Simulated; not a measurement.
# Y2Ge4Rh4, PBE: a self-consistent calculation at fixed positions

Program: an electronic-structure code (development build), plane waves with its own PAW datasets. The cell is disordered. It was generated, and needn't be a real material.

## Input

Lengths are in Å, energies in eV and positions fractional. Keys for the starting density, mixing and convergence are left out.

```yaml
crystal:
  lattice:
    - [5.888176, 0.712131, -0.38192]
    - [-0.221489, 5.51295, -0.371134]
    - [-0.102932, -0.298745, 5.69233]
  atoms:
    - { symbol: "Y", position: [0.192306, 0.06669, 0.10283] }
    - { symbol: "Y", position: [0.928604, 0.597364, 0.163454] }
    - { symbol: Ge, position: [0.477098, 0.444323, 0.243699] }
    - { symbol: Ge, position: [0.724088, 0.161975, 0.024972] }
    - { symbol: Ge, position: [0.632958, 0.786599, 0.810942] }
    - { symbol: Ge, position: [0.053752, 0.311336, 0.532546] }
    - { symbol: Rh, position: [0.282206, 0.574691, 0.835287] }
    - { symbol: Rh, position: [0.588219, 0.919288, 0.405061] }
    - { symbol: Rh, position: [0.99476, 0.892779, 0.631581] }
    - { symbol: Rh, position: [0.652091, 0.348342, 0.642626] }
kpoints:
  mp_grid: { grid: [3, 4, 3], shift: [0.0, 0.5, 0.5] }
magnetization:
  spin_polarized: false
scf:
  occupations: { method: fermi_dirac }
  lower_state_search: "off"
hamiltonian:
  pseudopotentials: { kind: paw }
  xc: pbe
basis:
  ecutwfc: 420
```

## Result

- Free energy: -50490.4312 eV per cell, -5049.0431 eV per atom (its zero depends on the PAW datasets)
- Energy extrapolated to zero smearing: -50490.3104 eV per cell
- Valence electrons: 146
- k-points at the start of the run: 18
- Spin: not polarised

Electrons near each atom are the smooth valence density's integral over a sphere (radii in Å: Y 1.40, Ge 1.40, Rh 1.40). The spheres may overlap, only waves up to 11 Å⁻¹ are summed, and the values aren't ionic charges.

| Atom | Electrons |
|---|---|
| Y 1 | 9.01 |
| Y 2 | 9.06 |
| Ge 3 | 13.10 |
| Ge 4 | 13.30 |
| Ge 5 | 13.26 |
| Ge 6 | 13.09 |
| Rh 7 | 16.34 |
| Rh 8 | 16.23 |
| Rh 9 | 16.25 |
| Rh 10 | 16.39 |

Long-wave Fourier components of the smooth valence density, as its integral over the cell times exp(-iG·r), in electrons:

| h k l | d, Å | Re | Im |
|---|---|---|---|
| 1 0 0 | 5.904 | -9.37 | 17.2 |
| 0 0 1 | 5.643 | -7.51 | 14.0 |
| 0 1 0 | 5.476 | -3.42 | -1.72 |
| 1 0 -1 | 4.251 | -4.43 | -12.9 |
| 1 1 0 | 4.173 | 12.0 | 12.4 |
| 0 1 -1 | 4.170 | 5.75 | 6.12 |
| 1 0 1 | 3.927 | -8.19 | 2.19 |
| 1 -1 0 | 3.873 | 4.13 | 15.0 |
| 0 1 1 | 3.727 | -15.3 | 0.77 |
| 1 1 -1 | 3.607 | 12.5 | -7.32 |
| 1 -1 1 | 3.235 | -13.4 | 0.89 |
| 1 -1 -1 | 3.154 | 2.85 | -1.09 |
| 1 1 1 | 3.149 | 4.58 | 20.2 |
| 2 0 0 | 2.952 | 7.85 | -29.7 |

This state isn't known to be the ground state.
